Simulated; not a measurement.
# NGeCa3, r2SCAN: a self-consistent calculation at fixed positions

Program: an electronic-structure code (development build), plane waves with its own PAW datasets. The cell is a slab in vacuum. It was generated, and needn't be a real material.

## Input

Lengths are in Å, energies in eV and positions fractional. Keys for the starting density, mixing and convergence are left out.

```yaml
crystal:
  lattice:
    - [4.522323, 0.0, 0.0]
    - [-0.05653, -4.924788, 0.0]
    - [0.0, 0.0, 14.255591]
  atoms:
    - { symbol: "N", position: [0.500022, 0.484241, 0.089523] }
    - { symbol: Ge, position: [0.031813, 0.971996, 0.271695] }
    - { symbol: Ca, position: [0.532035, 0.453994, 0.269563] }
    - { symbol: Ca, position: [0.515711, 0.994462, 0.092986] }
    - { symbol: Ca, position: [0.01565, 0.480522, 0.088908] }
kpoints:
  mp_grid: { grid: [4, 4, 1], shift: [0.5, 0.5, 0.0] }
magnetization:
  spin_polarized: false
scf:
  occupations: { method: fermi_dirac }
  lower_state_search: "off"
hamiltonian:
  pseudopotentials: { kind: paw }
  xc: r2scan
basis:
  ecutwfc: 500
```

## Result

- Free energy: -10154.2350 eV per cell, -2030.8470 eV per atom (its zero depends on the PAW datasets)
- Energy extrapolated to zero smearing: -10154.1810 eV per cell
- Valence electrons: 49
- k-points at the start of the run: 8
- Spin: not polarised

Electrons near each atom are the smooth valence density's integral over a sphere (radii in Å: N 1.02, Ge 1.40, Ca 1.40). The spheres may overlap, only waves up to 11 Å⁻¹ are summed, and the values aren't ionic charges.

| Atom | Electrons |
|---|---|
| N 1 | 4.75 |
| Ge 2 | 12.66 |
| Ca 3 | 8.35 |
| Ca 4 | 8.47 |
| Ca 5 | 8.65 |

Long-wave Fourier components of the smooth valence density, as its integral over the cell times exp(-iG·r), in electrons:

| h k l | d, Å | Re | Im |
|---|---|---|---|
| 0 0 1 | 14.256 | 17.3 | -36.3 |
| 0 0 2 | 7.128 | -11.8 | -14.8 |
| 0 1 0 | 4.925 | -0.05 | -1.18 |
| 0 0 3 | 4.752 | 4.48 | -1.60 |
| 0 1 1 | 4.655 | -5.50 | -3.33 |
| 0 1 -1 | 4.655 | -4.28 | 1.34 |
| 1 0 0 | 4.522 | -0.10 | -0.91 |
| 1 0 1 | 4.310 | -5.44 | -1.78 |
| 1 0 -1 | 4.310 | -3.69 | 2.07 |
| 0 1 2 | 4.052 | -7.57 | 4.74 |
| 0 1 -2 | 4.052 | -5.55 | -5.65 |
| 1 0 2 | 3.818 | -5.44 | 6.10 |
| 1 0 -2 | 3.818 | -6.02 | -4.53 |
| 0 0 4 | 3.564 | 3.59 | -21.3 |

This state isn't known to be the ground state.
